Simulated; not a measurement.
# P16W8, a composed functional: a self-consistent calculation at fixed positions

Program: an electronic-structure code (development build), plane waves with its own PAW datasets. The cell is a slab in vacuum. It was generated, and needn't be a real material.

## Input

Lengths are in Å, energies in eV and positions fractional. Keys for the starting density, mixing and convergence are left out.

```yaml
crystal:
  lattice:
    - [5.80314, 0.0, 0.0]
    - [0.980113, -3.150474, 0.0]
    - [0.0, 0.0, 32.609768]
  atoms:
    - { symbol: P, position: [0.142775, 0.435754, 0.049724] }
    - { symbol: P, position: [0.15109, 0.387274, 0.197503] }
    - { symbol: P, position: [0.142698, 0.341296, 0.355764] }
    - { symbol: P, position: [0.144468, 0.303526, 0.514269] }
    - { symbol: P, position: [0.874299, 0.506609, 0.124126] }
    - { symbol: P, position: [0.861, 0.510915, 0.27705] }
    - { symbol: P, position: [0.865622, 0.422988, 0.433362] }
    - { symbol: P, position: [0.904378, 0.434887, 0.586535] }
    - { symbol: P, position: [0.379999, 0.288703, 0.096522] }
    - { symbol: P, position: [0.402845, 0.270715, 0.247916] }
    - { symbol: P, position: [0.402836, 0.159461, 0.407402] }
    - { symbol: P, position: [0.431823, 0.156857, 0.556632] }
    - { symbol: P, position: [0.615252, 0.692786, 0.018517] }
    - { symbol: P, position: [0.596013, 0.645081, 0.173536] }
    - { symbol: P, position: [0.634395, 0.63668, 0.326568] }
    - { symbol: P, position: [0.604151, 0.5766, 0.483657] }
    - { symbol: W, position: [0.805281, 0.082573, 0.061623] }
    - { symbol: W, position: [0.82017, 0.05541, 0.221446] }
    - { symbol: W, position: [0.838665, 0.003141, 0.375114] }
    - { symbol: W, position: [0.848645, 0.917843, 0.53239] }
    - { symbol: W, position: [0.194094, 0.905602, 0.143493] }
    - { symbol: W, position: [0.219127, 0.798677, 0.29207] }
    - { symbol: W, position: [0.219617, 0.796107, 0.45388] }
    - { symbol: W, position: [0.207226, 0.793668, 0.608113] }
kpoints:
  mp_grid: { grid: [3, 6, 1], shift: [0.5, 0.0, 0.0] }
magnetization:
  spin_polarized: false
scf:
  occupations: { method: gaussian, width: 0.1477 }
  lower_state_search: "off"
hamiltonian:
  pseudopotentials: { kind: paw }
  xc: { exchange: { rpw86: 0.4, b88: 0.6 }, correlation: pbe }
basis:
  ecutwfc: 420
```

## Result

- Free energy: -95694.0619 eV per cell, -3987.2526 eV per atom (its zero depends on the PAW datasets)
- Energy extrapolated to zero smearing: -95693.9876 eV per cell
- Valence electrons: 192
- k-points at the start of the run: 10
- Spin: not polarised

Electrons near each atom are the smooth valence density's integral over a sphere (radii in Å: P 1.39, W 1.40). The spheres may overlap, only waves up to 11 Å⁻¹ are summed, and the values aren't ionic charges.

| Atom | Electrons |
|---|---|
| P 1 | 4.85 |
| P 2 | 5.17 |
| P 3 | 4.97 |
| P 4 | 5.26 |
| P 5 | 4.96 |
| P 6 | 5.18 |
| P 7 | 4.95 |
| P 8 | 4.96 |
| P 9 | 5.07 |
| P 10 | 5.15 |
| P 11 | 4.87 |
| P 12 | 4.86 |
| P 13 | 4.45 |
| P 14 | 4.83 |
| P 15 | 4.97 |
| P 16 | 4.88 |
| W 17 | 12.55 |
| W 18 | 12.60 |
| W 19 | 12.64 |
| W 20 | 12.78 |
| W 21 | 12.84 |
| W 22 | 12.56 |
| W 23 | 12.65 |
| W 24 | 12.23 |

Long-wave Fourier components of the smooth valence density, as its integral over the cell times exp(-iG·r), in electrons:

| h k l | d, Å | Re | Im |
|---|---|---|---|
| 0 0 1 | 32.610 | -39.7 | -81.7 |
| 0 0 2 | 16.305 | 19.9 | -27.7 |
| 0 0 3 | 10.870 | -14.4 | -0.20 |
| 0 0 4 | 8.152 | -3.27 | -22.0 |
| 0 0 5 | 6.522 | 5.24 | -5.51 |
| 1 0 0 | 5.541 | 28.7 | -4.20 |
| 1 0 1 | 5.463 | -6.58 | -0.04 |
| 1 0 -1 | 5.463 | -12.8 | 20.5 |
| 0 0 6 | 5.435 | -12.6 | -5.16 |
| 1 0 2 | 5.247 | -3.17 | -0.51 |
| 1 0 -2 | 5.247 | 8.22 | 12.2 |
| 1 0 3 | 4.937 | 2.41 | 5.42 |
| 1 0 -3 | 4.937 | -8.54 | 2.10 |
| 0 0 7 | 4.659 | -0.06 | -8.70 |

This state isn't known to be the ground state.
